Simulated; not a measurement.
# Mg4B4Sr4, PBE: a self-consistent calculation at fixed positions

Program: an electronic-structure code (development build), plane waves with its own PAW datasets. The cell is a known structure type with other elements put in, then strained and with its atoms displaced. It was generated, and needn't be a real material.

## Input

Lengths are in Å, energies in eV and positions fractional. Keys for the starting density, mixing and convergence are left out.

```yaml
crystal:
  lattice:
    - [7.290128, 0.020662, -0.066841]
    - [0.012428, 4.406966, 0.01502]
    - [-0.071498, 0.026713, 7.876501]
  atoms:
    - { symbol: Mg, position: [0.648416, 0.253089, 0.062119] }
    - { symbol: Mg, position: [0.856497, 0.760166, 0.554258] }
    - { symbol: Mg, position: [0.080432, 0.273136, 0.457854] }
    - { symbol: Mg, position: [0.298257, 0.78857, 0.937663] }
    - { symbol: B, position: [0.287435, 0.178781, 0.121763] }
    - { symbol: B, position: [0.209702, 0.753498, 0.595034] }
    - { symbol: B, position: [0.753591, 0.326697, 0.427352] }
    - { symbol: B, position: [0.742674, 0.743146, 0.905009] }
    - { symbol: Sr, position: [0.508552, 0.263305, 0.727861] }
    - { symbol: Sr, position: [0.961457, 0.826085, 0.190815] }
    - { symbol: Sr, position: [0.028434, 0.263661, 0.819991] }
    - { symbol: Sr, position: [0.477321, 0.724254, 0.275732] }
kpoints:
  mp_grid: { grid: [3, 4, 3], shift: [0.0, 0.5, 0.5] }
magnetization:
  spin_polarized: false
scf:
  occupations: { method: fermi_dirac }
  lower_state_search: "off"
hamiltonian:
  pseudopotentials: { kind: paw }
  xc: pbe
basis:
  ecutwfc: 420
```

## Result

- Free energy: -22488.5493 eV per cell, -1874.0458 eV per atom (its zero depends on the PAW datasets)
- Energy extrapolated to zero smearing: -22488.3816 eV per cell
- Valence electrons: 92
- k-points at the start of the run: 18
- Spin: not polarised

Electrons near each atom are the smooth valence density's integral over a sphere (radii in Å: Mg 1.40, B 1.15, Sr 1.40). The spheres may overlap, only waves up to 11 Å⁻¹ are summed, and the values aren't ionic charges.

| Atom | Electrons |
|---|---|
| Mg 1 | 9.05 |
| Mg 2 | 9.10 |
| Mg 3 | 9.08 |
| Mg 4 | 9.12 |
| B 5 | 2.41 |
| B 6 | 2.31 |
| B 7 | 2.40 |
| B 8 | 2.33 |
| Sr 9 | 8.10 |
| Sr 10 | 8.17 |
| Sr 11 | 8.16 |
| Sr 12 | 8.14 |

Long-wave Fourier components of the smooth valence density, as its integral over the cell times exp(-iG·r), in electrons:

| h k l | d, Å | Re | Im |
|---|---|---|---|
| 0 0 1 | 7.875 | 3.20 | 0.44 |
| 1 0 0 | 7.289 | 5.25 | 1.32 |
| 1 0 -1 | 5.399 | -16.0 | -4.65 |
| 1 0 1 | 5.301 | -9.50 | -2.02 |
| 0 1 0 | 4.407 | 1.88 | -0.52 |
| 0 0 2 | 3.938 | 7.13 | -0.56 |
| 0 1 1 | 3.857 | 11.8 | -2.08 |
| 0 1 -1 | 3.834 | -2.54 | 1.01 |
| 1 1 0 | 3.781 | 4.68 | -1.39 |
| 1 -1 0 | 3.762 | -0.25 | -2.70 |
| 2 0 0 | 3.645 | 8.19 | -0.46 |
| 1 0 -2 | 3.491 | -2.75 | -0.42 |
| 1 0 2 | 3.438 | 18.1 | 4.06 |
| 1 -1 -1 | 3.415 | -16.8 | -3.43 |

This state isn't known to be the ground state.
